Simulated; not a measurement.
# P8Na2Au2, a composed functional: a self-consistent calculation at fixed positions

Program: an electronic-structure code (development build), plane waves with its own PAW datasets. The cell is a known structure type with other elements put in, at an estimated volume, with no exact symmetry. It was generated, and needn't be a real material.

## Input

Lengths are in Å, energies in eV and positions fractional. Keys for the starting density, mixing and convergence are left out.

```yaml
crystal:
  lattice:
    - [0.22025741, 6.50235396, -0.13001356]
    - [6.14787906, 0.22025741, 0.04329115]
    - [3.1438097, 3.4822144, -5.78228642]
  atoms:
    - { symbol: P, position: [0.806442, 0.314663, 0.730181] }
    - { symbol: P, position: [0.314892, 0.464499, 0.727972] }
    - { symbol: P, position: [0.452713, 0.960721, 0.727099] }
    - { symbol: P, position: [0.946998, 0.819615, 0.72741] }
    - { symbol: P, position: [0.692702, 0.540877, 0.275374] }
    - { symbol: P, position: [0.187919, 0.692359, 0.254638] }
    - { symbol: P, position: [0.03757, 0.195721, 0.271138] }
    - { symbol: P, position: [0.545809, 0.037842, 0.270357] }
    - { symbol: Na, position: [0.249615, 0.261165, 0.497119] }
    - { symbol: Na, position: [0.7535, 0.762011, 0.503453] }
    - { symbol: Au, position: [0.49273, 0.989315, 0.01207] }
    - { symbol: Au, position: [0.996675, 0.499225, 0.005894] }
kpoints:
  mp_grid: { grid: [3, 4, 3], shift: [0.0, 0.5, 0.5] }
magnetization:
  spin_polarized: false
scf:
  occupations: { method: fermi_dirac, width: 0.0562 }
  lower_state_search: "off"
hamiltonian:
  pseudopotentials: { kind: paw }
  xc:
    exchange: { pbe: { weight: 1.0, kappa: 1.059, mu: 0.1407 } }
    correlation: lyp
basis:
  ecutwfc: 420
```

## Result

- Free energy: -34903.3715 eV per cell, -2908.6143 eV per atom (its zero depends on the PAW datasets)
- Energy extrapolated to zero smearing: -34903.3421 eV per cell
- Valence electrons: 96
- k-points at the start of the run: 18
- Spin: not polarised

Electrons near each atom are the smooth valence density's integral over a sphere (radii in Å: P 1.39, Na 1.40, Au 1.40). The spheres may overlap, only waves up to 11 Å⁻¹ are summed, and the values aren't ionic charges.

| Atom | Electrons |
|---|---|
| P 1 | 4.30 |
| P 2 | 4.50 |
| P 3 | 4.26 |
| P 4 | 4.28 |
| P 5 | 4.63 |
| P 6 | 4.54 |
| P 7 | 4.48 |
| P 8 | 4.35 |
| Na 9 | 8.69 |
| Na 10 | 8.75 |
| Au 11 | 18.45 |
| Au 12 | 18.68 |

Long-wave Fourier components of the smooth valence density, as its integral over the cell times exp(-iG·r), in electrons:

| h k l | d, Å | Re | Im |
|---|---|---|---|
| 1 0 1 | 5.750 | -0.35 | -0.61 |
| 0 0 1 | 5.735 | 12.7 | -1.85 |
| 1 0 0 | 5.547 | 0.12 | 0.02 |
| 0 1 0 | 5.447 | 0.04 | 1.09 |
| 0 1 1 | 5.375 | -0.37 | 0.76 |
| 1 1 1 | 4.622 | -19.7 | -1.15 |
| 1 -1 0 | 4.309 | -19.0 | 1.13 |
| 1 1 2 | 3.630 | -40.1 | 2.08 |
| 1 1 0 | 3.568 | -40.1 | -0.75 |
| 1 -1 1 | 3.512 | -40.0 | 1.14 |
| 1 -1 -1 | 3.382 | -39.4 | -2.64 |
| 1 0 2 | 3.356 | 0.26 | 0.42 |
| 0 1 -1 | 3.269 | 0.03 | 1.32 |
| 2 0 1 | 3.243 | 28.5 | -0.41 |

This state isn't known to be the ground state.
